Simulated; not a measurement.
# Cu4Si2Zr3, PBE: a self-consistent calculation at fixed positions

Program: an electronic-structure code (development build), plane waves with its own PAW datasets. The cell is strained, with displaced atoms. It was generated, and needn't be a real material.

## Input

Lengths are in Å, energies in eV and positions fractional. Keys for the starting density, mixing and convergence are left out.

```yaml
crystal:
  lattice:
    - [3.086011, 5.59602, -0.011046]
    - [-3.258442, 5.695573, -0.014714]
    - [0.002291, -0.00929, 3.991722]
  atoms:
    - { symbol: Cu, position: [0.998999, 0.998462, 0.492116] }
    - { symbol: Cu, position: [0.246589, 0.751026, 0.009866] }
    - { symbol: Cu, position: [0.754813, 0.996004, 0.004708] }
    - { symbol: Cu, position: [0.992597, 0.253206, 0.005217] }
    - { symbol: Si, position: [0.319788, 0.335835, 0.99191] }
    - { symbol: Si, position: [0.665008, 0.662486, 0.995343] }
    - { symbol: Zr, position: [0.575459, 0.428671, 0.507361] }
    - { symbol: Zr, position: [0.417084, 0.010406, 0.499105] }
    - { symbol: Zr, position: [0.004014, 0.583904, 0.503771] }
kpoints:
  mp_grid: { grid: [4, 3, 5], shift: [0.5, 0.5, 0.5] }
magnetization:
  spin_polarized: true
  magnetic_field: 256.01
scf:
  occupations: { method: methfessel_paxton, width: 0.0124 }
hamiltonian:
  pseudopotentials: { kind: paw }
  xc: pbe
basis:
  ecutwfc: 420
```

## Result

- Free energy: -40328.5211 eV per cell, -4480.9468 eV per atom (its zero depends on the PAW datasets)
- Energy extrapolated to zero smearing: -40328.5211 eV per cell
- Valence electrons: 120
- k-points at the start of the run: 30
- Spin: collinear
- Total spin moment of the cell: about 0.2 μB

Electrons near each atom are the smooth valence density's integral over a sphere (radii in Å: Cu 1.40, Si 1.40, Zr 1.40). The spheres may overlap, only waves up to 11 Å⁻¹ are summed, and the values aren't ionic charges. The spin moments are the program's own, from other spheres that don't overlap.

| Atom | Electrons | Spin moment, μB |
|---|---|---|
| Cu 1 | 18.80 | 0.01 |
| Cu 2 | 18.74 | 0.01 |
| Cu 3 | 18.71 | 0.01 |
| Cu 4 | 18.75 | 0.01 |
| Si 5 | 3.71 | 0.00 |
| Si 6 | 3.67 | 0.00 |
| Zr 7 | 10.03 | 0.01 |
| Zr 8 | 10.03 | 0.03 |
| Zr 9 | 10.09 | 0.03 |

Long-wave Fourier components of the smooth valence density, as its integral over the cell times exp(-iG·r), in electrons:

| h k l | d, Å | Re | Im |
|---|---|---|---|
| 1 1 0 | 5.644 | 25.4 | 0.96 |
| 0 1 0 | 5.604 | 24.4 | 0.64 |
| 1 0 0 | 5.457 | 25.9 | 0.16 |
| 0 0 1 | 3.992 | 12.9 | -2.14 |
| 1 2 0 | 3.281 | -6.49 | 19.9 |
| 1 1 -1 | 3.266 | 4.06 | 1.09 |
| 0 1 -1 | 3.256 | 2.81 | 1.87 |
| 1 1 1 | 3.252 | 3.78 | -2.03 |
| 0 1 1 | 3.246 | 3.88 | -1.53 |
| 1 0 -1 | 3.224 | 4.93 | 2.41 |
| 1 0 1 | 3.220 | 3.77 | -0.41 |
| 2 1 0 | 3.193 | -3.03 | -17.1 |
| 1 -1 0 | 3.171 | -4.50 | 18.0 |
| 2 2 0 | 2.822 | 10.3 | -0.71 |

This state isn't known to be the ground state.
